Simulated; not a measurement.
# N3O6CdCs, r2SCAN +U: a self-consistent calculation at fixed positions

Program: an electronic-structure code (development build), plane waves with its own PAW datasets. The cell is strained, with displaced atoms. It was generated, and needn't be a real material.

## Input

Lengths are in Å, energies in eV and positions fractional. Keys for the starting density, mixing and convergence are left out.

```yaml
crystal:
  lattice:
    - [3.804415, 2.170448, 3.14342]
    - [-3.841423, 2.252246, 3.130838]
    - [0.052336, -4.358354, 3.091381]
  atoms:
    - { symbol: "N", position: [0.039563, 0.10352, 0.488028] }
    - { symbol: "N", position: [0.474485, 0.032505, 0.089893] }
    - { symbol: "N", position: [0.081072, 0.4807, 0.042901] }
    - { symbol: O, position: [0.880067, 0.004569, 0.602588] }
    - { symbol: O, position: [0.603492, 0.879345, 0.010332] }
    - { symbol: O, position: [0.004865, 0.610699, 0.862096] }
    - { symbol: Cd, position: [0.010048, 0.012055, 0.015631] }
    - { symbol: O, position: [0.242019, 0.08128, 0.563928] }
    - { symbol: O, position: [0.565628, 0.251232, 0.077695] }
    - { symbol: O, position: [0.088214, 0.558936, 0.233884] }
    - { symbol: Cs, position: [0.560548, 0.562313, 0.557987] }
kpoints:
  mp_grid: { grid: [4, 4, 4], shift: [0.5, 0.5, 0.0] }
magnetization:
  spin_polarized: false
scf:
  occupations: { method: fermi_dirac }
  lower_state_search: "off"
hamiltonian:
  pseudopotentials: { kind: paw }
  xc: r2scan
  hubbard:
    projectors: all-electron-ortho-atomic
    sites:
      - { species: Cd, l: d, u_eff: 5.62 }
      - { species: O, l: p, u_eff: 1.72 }
basis:
  ecutwfc: 500
```

## Result

- Free energy: -18504.9859 eV per cell, -1682.2714 eV per atom (its zero depends on the PAW datasets)
- Energy extrapolated to zero smearing: -18504.9859 eV per cell
- Valence electrons: 80
- k-points at the start of the run: 32
- Spin: not polarised

Electrons near each atom are the smooth valence density's integral over a sphere (radii in Å: N 1.02, O 0.95, Cd 1.40, Cs 1.40). The spheres may overlap, only waves up to 11 Å⁻¹ are summed, and the values aren't ionic charges.

| Atom | Electrons |
|---|---|
| N 1 | 6.61 |
| N 2 | 6.27 |
| N 3 | 6.59 |
| O 4 | 6.19 |
| O 5 | 6.23 |
| O 6 | 5.98 |
| Cd 7 | 18.55 |
| O 8 | 6.17 |
| O 9 | 5.92 |
| O 10 | 6.34 |
| Cs 11 | 6.71 |

Eigenvalues of the Hubbard occupation matrices (for one spin):

- O 4 2p: 0.66 0.76 0.94
- O 5 2p: 0.67 0.73 0.93
- O 6 2p: 0.63 0.81 0.94
- Cd 7 4d: 1.00 1.00 1.00 1.00 1.00
- O 8 2p: 0.67 0.74 0.94
- O 9 2p: 0.63 0.78 0.95
- O 10 2p: 0.69 0.70 0.92

Long-wave Fourier components of the smooth valence density, as its integral over the cell times exp(-iG·r), in electrons:

| h k l | d, Å | Re | Im |
|---|---|---|---|
| 0 1 0 | 5.443 | 19.7 | -2.09 |
| 1 0 0 | 5.391 | 20.1 | -1.90 |
| 0 0 1 | 5.343 | 19.8 | -1.96 |
| 1 1 0 | 3.838 | 5.45 | 3.52 |
| 0 1 -1 | 3.835 | 11.7 | 0.02 |
| 1 0 1 | 3.825 | 5.05 | 4.53 |
| 1 -1 0 | 3.822 | 11.5 | -0.07 |
| 0 1 1 | 3.791 | 4.95 | 3.93 |
| 1 0 -1 | 3.765 | 11.2 | 0.27 |
| 1 -1 1 | 3.138 | -5.89 | 6.88 |
| 1 1 1 | 3.122 | 1.44 | 13.1 |
| 1 1 -1 | 3.112 | -5.64 | 8.00 |
| 1 -1 -1 | 3.080 | -7.50 | -7.31 |
| 0 2 0 | 2.721 | 26.1 | -13.0 |

This state isn't known to be the ground state.
